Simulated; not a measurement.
# Cu3Si4Er3, PBE: a self-consistent calculation at fixed positions

Program: an electronic-structure code (development build), plane waves with its own PAW datasets. The cell is a crystal's, with a point defect. It was generated, and needn't be a real material.

## Input

Lengths are in Å, energies in eV and positions fractional. Keys for the starting density, mixing and convergence are left out.

```yaml
crystal:
  lattice:
    - [-0.002864, 0.067613, 4.029427]
    - [-0.01307, -6.512853, -0.107548]
    - [6.89544, 3.236263, -1.965694]
  atoms:
    - { symbol: Cu, position: [0.338927, 0.14674, 0.657464] }
    - { symbol: Cu, position: [0.327925, 0.517135, 0.655074] }
    - { symbol: Cu, position: [0.662151, 0.476434, 0.337163] }
    - { symbol: Si, position: [0.488905, 0.805214, 0.999752] }
    - { symbol: Si, position: [0.498924, 0.188433, 0.003724] }
    - { symbol: Si, position: [0.205865, 0.714926, 0.426455] }
    - { symbol: Si, position: [0.806736, 0.29127, 0.582021] }
    - { symbol: Er, position: [0.014977, 0.517065, 0.007964] }
    - { symbol: Er, position: [0.1156, 0.133616, 0.266911] }
    - { symbol: Er, position: [0.851101, 0.868367, 0.733741] }
kpoints:
  mp_grid: { grid: [5, 3, 3], shift: [0.0, 0.5, 0.5] }
magnetization:
  spin_polarized: false
scf:
  occupations: { method: fermi_dirac }
  lower_state_search: "off"
hamiltonian:
  pseudopotentials: { kind: paw }
  xc: pbe
basis:
  ecutwfc: 420
```

## Result

- Free energy: -58681.0956 eV per cell, -5868.1096 eV per atom (its zero depends on the PAW datasets)
- Energy extrapolated to zero smearing: -58680.2577 eV per cell
- Valence electrons: 139
- k-points at the start of the run: 23
- Spin: not polarised

Electrons near each atom are the smooth valence density's integral over a sphere (radii in Å: Cu 1.40, Si 1.40, Er 1.40). The spheres may overlap, only waves up to 11 Å⁻¹ are summed, and the values aren't ionic charges.

| Atom | Electrons |
|---|---|
| Cu 1 | 18.79 |
| Cu 2 | 18.82 |
| Cu 3 | 18.71 |
| Si 4 | 3.42 |
| Si 5 | 3.46 |
| Si 6 | 3.33 |
| Si 7 | 3.49 |
| Er 8 | 20.08 |
| Er 9 | 20.05 |
| Er 10 | 20.08 |

Long-wave Fourier components of the smooth valence density, as its integral over the cell times exp(-iG·r), in electrons:

| h k l | d, Å | Re | Im |
|---|---|---|---|
| 0 0 1 | 6.887 | -12.7 | 13.6 |
| 0 1 -1 | 5.895 | 12.3 | -0.23 |
| 0 1 0 | 5.877 | -16.7 | -12.7 |
| 1 0 -1 | 3.867 | 14.2 | 15.9 |
| 1 0 0 | 3.864 | 12.0 | -13.5 |
| 0 1 -2 | 3.759 | -22.2 | 13.9 |
| 0 1 1 | 3.745 | -20.3 | 18.3 |
| 1 -1 0 | 3.477 | 28.6 | -10.9 |
| 0 0 2 | 3.444 | -29.3 | -16.3 |
| 1 1 -1 | 3.375 | 29.4 | 19.3 |
| 0 2 -1 | 3.255 | 14.2 | 8.00 |
| 1 -1 1 | 3.105 | -37.2 | 11.0 |
| 1 -1 -1 | 3.103 | -14.3 | 1.68 |
| 1 1 -2 | 3.035 | -38.1 | -11.8 |

This state isn't known to be the ground state.
